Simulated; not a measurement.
# Pt4Na2, a composed functional: a self-consistent calculation at fixed positions

Program: an electronic-structure code (development build), plane waves with its own PAW datasets. The cell is a known structure type with other elements put in, at an estimated volume, with no exact symmetry. It was generated, and needn't be a real material.

## Input

Lengths are in Å, energies in eV and positions fractional. Keys for the starting density, mixing and convergence are left out.

```yaml
crystal:
  lattice:
    - [0.06701444, 3.48663636, 3.69669164]
    - [3.82760733, 0.01515668, 3.7485494]
    - [3.91580322, 3.62669102, -0.07304022]
  atoms:
    - { symbol: Pt, position: [0.429335, 0.535419, 0.518419] }
    - { symbol: Pt, position: [0.002658, 0.492642, 0.492075] }
    - { symbol: Pt, position: [0.499063, 0.550976, 0.936417] }
    - { symbol: Pt, position: [0.511535, 0.024757, 0.51741] }
    - { symbol: Na, position: [0.08111, 0.139743, 0.115657] }
    - { symbol: Na, position: [0.8682, 0.89966, 0.842563] }
kpoints:
  mp_grid: { grid: [4, 4, 4], shift: [0.0, 0.0, 0.0] }
magnetization:
  spin_polarized: false
scf:
  occupations: { method: cold, width: 0.0146 }
  lower_state_search: "off"
hamiltonian:
  pseudopotentials: { kind: paw }
  xc: { exchange: slater, correlation: lyp }
basis:
  ecutwfc: 420
```

## Result

- Free energy: -51469.9298 eV per cell, -8578.3216 eV per atom (its zero depends on the PAW datasets)
- Energy extrapolated to zero smearing: -51469.9298 eV per cell
- Valence electrons: 90
- k-points at the start of the run: 36
- Spin: not polarised

Electrons near each atom are the smooth valence density's integral over a sphere (radii in Å: Pt 1.40, Na 1.40). The spheres may overlap, only waves up to 11 Å⁻¹ are summed, and the values aren't ionic charges.

| Atom | Electrons |
|---|---|
| Pt 1 | 17.25 |
| Pt 2 | 17.27 |
| Pt 3 | 17.21 |
| Pt 4 | 17.27 |
| Na 5 | 8.48 |
| Na 6 | 8.53 |

Long-wave Fourier components of the smooth valence density, as its integral over the cell times exp(-iG·r), in electrons:

| h k l | d, Å | Re | Im |
|---|---|---|---|
| 0 0 1 | 4.402 | -19.1 | 9.21 |
| 1 1 1 | 4.284 | 17.2 | -5.42 |
| 0 1 0 | 4.264 | -15.8 | 3.26 |
| 1 0 0 | 4.179 | -14.4 | -3.31 |
| 0 1 1 | 3.836 | -0.91 | -0.70 |
| 1 1 0 | 3.757 | 1.53 | 1.46 |
| 1 0 1 | 3.545 | 0.75 | -3.37 |
| 1 0 -1 | 2.690 | 11.6 | 10.2 |
| 1 2 1 | 2.678 | -13.3 | -5.16 |
| 1 1 2 | 2.660 | -12.0 | 3.63 |
| 0 1 -1 | 2.624 | 14.2 | 2.54 |
| 1 -1 0 | 2.551 | 9.26 | 11.8 |
| 2 1 1 | 2.536 | -11.8 | 4.16 |
| 0 1 2 | 2.330 | -24.0 | -5.66 |

This state isn't known to be the ground state.
